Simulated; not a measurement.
# TbInAg2, PBE: a self-consistent calculation at fixed positions

Program: an electronic-structure code (development build), plane waves with its own PAW datasets. The cell is strained, with displaced atoms. It was generated, and needn't be a real material.

## Input

Lengths are in Å, energies in eV and positions fractional. Keys for the starting density, mixing and convergence are left out.

```yaml
crystal:
  lattice:
    - [-0.03529, 3.521531, 3.452313]
    - [3.425042, 0.044082, 3.372941]
    - [3.469534, 3.486651, -0.00041]
  atoms:
    - { symbol: Tb, position: [0.50559, 0.544928, 0.428821] }
    - { symbol: In, position: [0.998635, 0.912097, 0.927745] }
    - { symbol: Ag, position: [0.233754, 0.2244, 0.279452] }
    - { symbol: Ag, position: [0.804401, 0.805202, 0.630698] }
kpoints:
  mp_grid: { grid: [5, 5, 5], shift: [0.0, 0.0, 0.5] }
magnetization:
  spin_polarized: false
scf:
  occupations: { method: fermi_dirac, width: 0.1122 }
  lower_state_search: "off"
hamiltonian:
  pseudopotentials: { kind: paw }
  xc: pbe
basis:
  ecutwfc: 420
```

## Result

- Free energy: -30717.6151 eV per cell, -7679.4038 eV per atom (its zero depends on the PAW datasets)
- Energy extrapolated to zero smearing: -30717.1213 eV per cell
- Valence electrons: 70
- k-points at the start of the run: 63
- Spin: not polarised

Electrons near each atom are the smooth valence density's integral over a sphere (radii in Å: Tb 1.40, In 1.40, Ag 1.40). The spheres may overlap, only waves up to 11 Å⁻¹ are summed, and the values aren't ionic charges.

| Atom | Electrons |
|---|---|
| Tb 1 | 17.02 |
| In 2 | 11.72 |
| Ag 3 | 18.26 |
| Ag 4 | 18.28 |

Long-wave Fourier components of the smooth valence density, as its integral over the cell times exp(-iG·r), in electrons:

| h k l | d, Å | Re | Im |
|---|---|---|---|
| 1 0 0 | 4.045 | 1.90 | -0.22 |
| 0 0 1 | 3.990 | -17.1 | -5.71 |
| 1 1 1 | 3.989 | -9.20 | 6.11 |
| 0 1 0 | 3.922 | 1.98 | 8.03 |
| 1 0 1 | 3.481 | -7.14 | 4.64 |
| 0 1 1 | 3.464 | -9.40 | 4.18 |
| 1 1 0 | 3.412 | -4.68 | 5.64 |
| 2 1 1 | 2.465 | 33.6 | 5.11 |
| 1 0 -1 | 2.459 | 29.3 | -13.6 |
| 1 1 2 | 2.459 | 26.7 | 18.0 |
| 1 -1 0 | 2.452 | 35.8 | -1.36 |
| 0 1 -1 | 2.409 | 27.6 | -11.5 |
| 1 2 1 | 2.403 | 29.4 | 4.03 |
| 2 0 1 | 2.111 | -2.76 | -0.73 |

This state isn't known to be the ground state.
